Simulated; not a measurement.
# TiSe2Li, a composed functional: a self-consistent calculation at fixed positions

Program: an electronic-structure code (development build), plane waves with its own PAW datasets. The cell is a known structure type with other elements put in, then strained and with its atoms displaced. It was generated, and needn't be a real material.

## Input

Lengths are in Å, energies in eV and positions fractional. Keys for the starting density, mixing and convergence are left out.

```yaml
crystal:
  lattice:
    - [1.819467, 3.081244, 0.069609]
    - [-1.885979, 3.119645, 0.083452]
    - [-0.024764, 0.158088, 6.584525]
  atoms:
    - { symbol: Ti, position: [0.988646, 0.980394, 0.991519] }
    - { symbol: Se, position: [0.381161, 0.335409, 0.24453] }
    - { symbol: Se, position: [0.706407, 0.658484, 0.742554] }
    - { symbol: Li, position: [0.022201, 0.977768, 0.524124] }
kpoints:
  mp_grid: { grid: [6, 6, 3], shift: [0.5, 0.5, 0.5] }
magnetization:
  spin_polarized: false
scf:
  occupations: { method: fermi_dirac }
  lower_state_search: "off"
hamiltonian:
  pseudopotentials: { kind: paw }
  xc: { exchange: r2scan, correlation: pbe }
basis:
  ecutwfc: 500
```

## Result

- Free energy: -13670.1078 eV per cell, -3417.5270 eV per atom (its zero depends on the PAW datasets)
- Energy extrapolated to zero smearing: -13670.0648 eV per cell
- Valence electrons: 47
- k-points at the start of the run: 54
- Spin: not polarised

Electrons near each atom are the smooth valence density's integral over a sphere (radii in Å: Ti 1.40, Se 1.40, Li 1.40). The spheres may overlap, only waves up to 11 Å⁻¹ are summed, and the values aren't ionic charges.

| Atom | Electrons |
|---|---|
| Ti 1 | 10.70 |
| Se 2 | 15.16 |
| Se 3 | 15.24 |
| Li 4 | 2.81 |

Long-wave Fourier components of the smooth valence density, as the integral over the cell of the density times exp(-iG·r), in electrons:

| h k l | d, Å | Re | Im |
|---|---|---|---|
| 0 0 1 | 6.579 | 7.77 | 0.93 |
| 0 0 2 | 3.289 | -13.7 | -1.67 |
| 0 1 0 | 3.209 | -2.61 | 0.99 |
| 1 0 0 | 3.151 | -1.98 | 3.51 |
| 1 1 0 | 3.097 | -0.58 | 3.99 |
| 0 1 1 | 2.920 | -13.0 | 0.18 |
| 1 0 1 | 2.863 | -12.3 | 5.60 |
| 1 1 1 | 2.856 | 23.4 | -2.05 |
| 0 1 -1 | 2.850 | 23.2 | -0.44 |
| 1 0 -1 | 2.821 | 22.1 | -5.47 |
| 1 1 -1 | 2.751 | -12.6 | 6.07 |
| 0 1 2 | 2.333 | 16.7 | 1.99 |
| 1 1 2 | 2.312 | 14.6 | -0.17 |
| 1 0 2 | 2.297 | 16.2 | -1.49 |

This state isn't known to be the ground state.
